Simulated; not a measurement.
# As4Sn2Sb4, PBEsol with spin-orbit coupling: a self-consistent calculation at fixed positions

Program: an electronic-structure code (development build), plane waves with its own PAW datasets. The cell is a known structure type with other elements put in, then strained and with its atoms displaced. It was generated, and needn't be a real material.

## Input

Lengths are in Å, energies in eV and positions fractional. Keys for the starting density, mixing and convergence are left out.

```yaml
crystal:
  lattice:
    - [0.035521, -0.035081, 6.620508]
    - [6.503428, -3.39123, 3.364839]
    - [6.492452, 3.437244, -3.293337]
  atoms:
    - { symbol: As, position: [0.344153, 0.031137, 0.677072] }
    - { symbol: As, position: [0.655706, 0.988335, 0.290209] }
    - { symbol: As, position: [0.139787, 0.70548, 0.990613] }
    - { symbol: As, position: [0.807092, 0.335696, 0.972895] }
    - { symbol: Sn, position: [0.273031, 0.478367, 0.508478] }
    - { symbol: Sn, position: [0.743665, 0.502359, 0.515776] }
    - { symbol: Sb, position: [0.344243, 0.766418, 0.420653] }
    - { symbol: Sb, position: [0.671701, 0.232328, 0.559331] }
    - { symbol: Sb, position: [0.206784, 0.393303, 0.795001] }
    - { symbol: Sb, position: [0.804979, 0.587082, 0.215698] }
kpoints:
  mp_grid: { grid: [4, 3, 3], shift: [0.0, 0.5, 0.0] }
magnetization:
  noncollinear: true
  spin_orbit: true
scf:
  occupations: { method: fermi_dirac }
hamiltonian:
  pseudopotentials: { kind: paw_fr }
  xc: pbesol
basis:
  ecutwfc: 420
```

## Result

- Free energy: -56781.8077 eV per cell, -5678.1808 eV per atom (its zero depends on the PAW datasets)
- Energy extrapolated to zero smearing: -56781.6597 eV per cell
- Valence electrons: 148
- k-points at the start of the run: 19
- Spin: spinor wavefunctions, with every site's spin moment under 0.01 μB

Electrons near each atom are the smooth valence density's integral over a sphere (radii in Å: As 1.40, Sn 1.40, Sb 1.40). The spheres may overlap, only waves up to 11 Å⁻¹ are summed, and the values aren't ionic charges.

| Atom | Electrons |
|---|---|
| As 1 | 13.55 |
| As 2 | 13.54 |
| As 3 | 13.51 |
| As 4 | 13.54 |
| Sn 5 | 13.02 |
| Sn 6 | 13.25 |
| Sb 7 | 13.53 |
| Sb 8 | 13.48 |
| Sb 9 | 13.27 |
| Sb 10 | 13.18 |

Long-wave Fourier components of the smooth valence density, as its integral over the cell times exp(-iG·r), in electrons:

| h k l | d, Å | Re | Im |
|---|---|---|---|
| 0 1 1 | 6.497 | 26.5 | 0.34 |
| 0 0 1 | 6.038 | -23.4 | 2.23 |
| 0 1 0 | 6.002 | -26.0 | -2.96 |
| 1 1 0 | 5.925 | -1.35 | 0.22 |
| 1 0 -1 | 5.873 | 1.26 | 0.11 |
| 1 1 -1 | 4.767 | -0.49 | 2.52 |
| 1 0 0 | 4.715 | -8.54 | 2.51 |
| 1 2 0 | 3.849 | -2.87 | 5.46 |
| 1 1 1 | 3.840 | -1.29 | 2.92 |
| 1 0 -2 | 3.838 | -3.19 | -2.43 |
| 1 -1 -1 | 3.793 | -7.12 | -6.19 |
| 0 1 2 | 3.664 | -37.6 | -3.59 |
| 1 2 1 | 3.643 | -3.98 | -0.71 |
| 0 2 1 | 3.640 | -33.3 | 1.44 |

This state isn't known to be the ground state.
